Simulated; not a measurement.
# Ce3Yb3Ga3, PBE +U: a self-consistent calculation at fixed positions

Program: an electronic-structure code (development build), plane waves with its own PAW datasets. The cell is a known structure type with other elements put in, then strained and with its atoms displaced. It was generated, and needn't be a real material.

## Input

Lengths are in Å, energies in eV and positions fractional. Keys for the starting density, mixing and convergence are left out.

```yaml
crystal:
  lattice:
    - [4.141227, 6.94978, -0.070615]
    - [-3.693588, 6.691336, 0.051954]
    - [-0.074701, -0.006567, 4.645226]
  atoms:
    - { symbol: Ce, position: [0.257113, 0.753315, 0.483347] }
    - { symbol: Ce, position: [0.776452, 0.026948, 0.529372] }
    - { symbol: Ce, position: [0.987589, 0.268674, 0.473772] }
    - { symbol: Yb, position: [0.581695, 0.441977, 0.141226] }
    - { symbol: Yb, position: [0.431836, 0.967975, 0.96315] }
    - { symbol: Yb, position: [0.925477, 0.611626, 0.957228] }
    - { symbol: Ga, position: [0.68887, 0.632776, 0.526073] }
    - { symbol: Ga, position: [0.319399, 0.362532, 0.437558] }
    - { symbol: Ga, position: [0.002367, 0.011463, 0.965251] }
kpoints:
  mp_grid: { grid: [3, 3, 4], shift: [0.0, 0.5, 0.0] }
magnetization:
  spin_polarized: false
scf:
  occupations: { method: gaussian, width: 0.0201 }
hamiltonian:
  pseudopotentials: { kind: paw }
  xc: pbe
  hubbard:
    projectors: all-electron-ortho-atomic
    sites:
      - { species: Ce, l: f, u_eff: 3.05 }
      - { species: Yb, l: f, u_eff: 4.31 }
basis:
  ecutwfc: 420
```

## Result

- Free energy: -72455.8405 eV per cell, -8050.6489 eV per atom (its zero depends on the PAW datasets)
- Energy extrapolated to zero smearing: -72455.8383 eV per cell
- Valence electrons: 147
- k-points at the start of the run: 19
- Spin: not polarised

Electrons near each atom are the smooth valence density's integral over a sphere (radii in Å: Ce 1.40, Yb 1.40, Ga 1.40). The spheres may overlap, only waves up to 11 Å⁻¹ are summed, and the values aren't ionic charges.

| Atom | Electrons |
|---|---|
| Ce 1 | 9.44 |
| Ce 2 | 9.46 |
| Ce 3 | 9.54 |
| Yb 4 | 22.24 |
| Yb 5 | 22.05 |
| Yb 6 | 22.16 |
| Ga 7 | 12.30 |
| Ga 8 | 11.99 |
| Ga 9 | 12.20 |

Eigenvalues of the Hubbard occupation matrices (for one spin):

- Ce 1 4f: 0.01 0.01 0.01 0.02 0.03 0.03 0.35
- Ce 2 4f: 0.01 0.01 0.01 0.02 0.02 0.03 0.36
- Ce 3 4f: 0.01 0.01 0.02 0.03 0.04 0.05 0.28
- Yb 4 4f: 0.98 0.98 0.99 0.99 0.99 0.99 0.99
- Yb 5 4f: 0.99 0.99 0.99 0.99 0.99 0.99 0.99
- Yb 6 4f: 0.99 0.99 0.99 0.99 0.99 0.99 0.99

Long-wave Fourier components of the smooth valence density, as its integral over the cell times exp(-iG·r), in electrons:

| h k l | d, Å | Re | Im |
|---|---|---|---|
| 1 0 0 | 6.982 | -6.09 | 12.4 |
| 1 1 0 | 6.809 | -3.00 | -13.3 |
| 0 1 0 | 6.596 | -11.0 | 8.00 |
| 0 0 1 | 4.644 | 18.0 | -6.32 |
| 2 1 0 | 4.043 | 0.98 | 11.8 |
| 1 0 -1 | 3.919 | 0.18 | -10.7 |
| 1 -1 0 | 3.910 | 8.72 | -23.1 |
| 0 1 1 | 3.845 | -3.04 | 30.0 |
| 1 1 -1 | 3.839 | -12.7 | 12.0 |
| 1 1 1 | 3.834 | -8.05 | -27.6 |
| 1 2 0 | 3.819 | 7.64 | -21.4 |
| 1 0 1 | 3.816 | -0.15 | 20.6 |
| 0 1 -1 | 3.751 | 23.9 | -7.80 |
| 2 0 0 | 3.491 | 22.6 | 16.4 |

This state isn't known to be the ground state.
